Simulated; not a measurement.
# Se6Si2Tl2, PBE: a self-consistent calculation at fixed positions

Program: an electronic-structure code (development build), plane waves with its own PAW datasets. The cell is a known structure type with other elements put in, at an estimated volume. It was generated, and needn't be a real material.

## Input

Lengths are in Å, energies in eV and positions fractional. Keys for the starting density, mixing and convergence are left out.

```yaml
crystal:
  lattice:
    - [-2.964594, 0.0, 6.696307]
    - [6.42238, 0.0, 0.0]
    - [1.728893, 6.30604, 3.348153]
  atoms:
    - { symbol: Se, position: [0.07831, 0.09689, 0.86722] }
    - { symbol: Se, position: [0.94553, 0.46411, 0.13278] }
    - { symbol: Si, position: [0.7241, 0.8051, 0.0478] }
    - { symbol: Si, position: [0.7719, 0.3529, 0.9522] }
    - { symbol: Se, position: [0.51661, 0.96001, 0.10538] }
    - { symbol: Se, position: [0.62199, 0.56539, 0.89462] }
    - { symbol: Se, position: [0.69343, 0.57983, 0.33474] }
    - { symbol: Se, position: [0.02817, 0.41457, 0.66526] }
    - { symbol: Tl, position: [0.11348, 0.0855, 0.35108] }
    - { symbol: Tl, position: [0.46456, 0.93658, 0.64892] }
kpoints:
  mp_grid: { grid: [3, 4, 3], shift: [0.0, 0.0, 0.5] }
magnetization:
  spin_polarized: false
scf:
  occupations: { method: methfessel_paxton, width: 0.1172 }
  lower_state_search: "off"
hamiltonian:
  pseudopotentials: { kind: paw }
  xc: pbe
basis:
  ecutwfc: 420
```

## Result

- Free energy: -56974.6450 eV per cell, -5697.4645 eV per atom (its zero depends on the PAW datasets)
- Energy extrapolated to zero smearing: -56974.6458 eV per cell
- Valence electrons: 130
- k-points at the start of the run: 19
- Spin: not polarised

Electrons near each atom are the smooth valence density's integral over a sphere (radii in Å: Se 1.40, Si 1.40, Tl 1.40). The spheres may overlap, only waves up to 11 Å⁻¹ are summed, and the values aren't ionic charges.

| Atom | Electrons |
|---|---|
| Se 1 | 15.17 |
| Se 2 | 15.17 |
| Si 3 | 4.45 |
| Si 4 | 4.45 |
| Se 5 | 15.40 |
| Se 6 | 15.40 |
| Se 7 | 15.18 |
| Se 8 | 15.18 |
| Tl 9 | 11.11 |
| Tl 10 | 11.10 |

Long-wave Fourier components of the smooth valence density, as its integral over the cell times exp(-iG·r), in electrons:

| h k l | d, Å | Re | Im |
|---|---|---|---|
| 0 0 1 | 6.306 | 20.1 | 0.00 |
| 1 0 0 | 5.914 | 8.36 | 16.5 |
| 1 0 1 | 5.914 | 8.36 | 16.5 |
| 0 1 1 | 5.324 | 7.97 | 3.35 |
| 0 1 0 | 5.324 | -7.97 | -3.35 |
| 1 -1 1 | 4.231 | -13.2 | 1.52 |
| 1 -1 -1 | 4.231 | 13.2 | -1.52 |
| 1 0 2 | 3.561 | -15.9 | 4.66 |
| 1 0 -1 | 3.561 | -15.9 | 4.66 |
| 2 -1 0 | 3.465 | 14.9 | 10.1 |
| 2 -1 1 | 3.465 | -14.9 | -10.1 |
| 0 1 -1 | 3.418 | -5.95 | -1.48 |
| 0 1 2 | 3.418 | 5.95 | 1.48 |
| 2 0 1 | 3.348 | 17.5 | 8.73 |

This state isn't known to be the ground state.
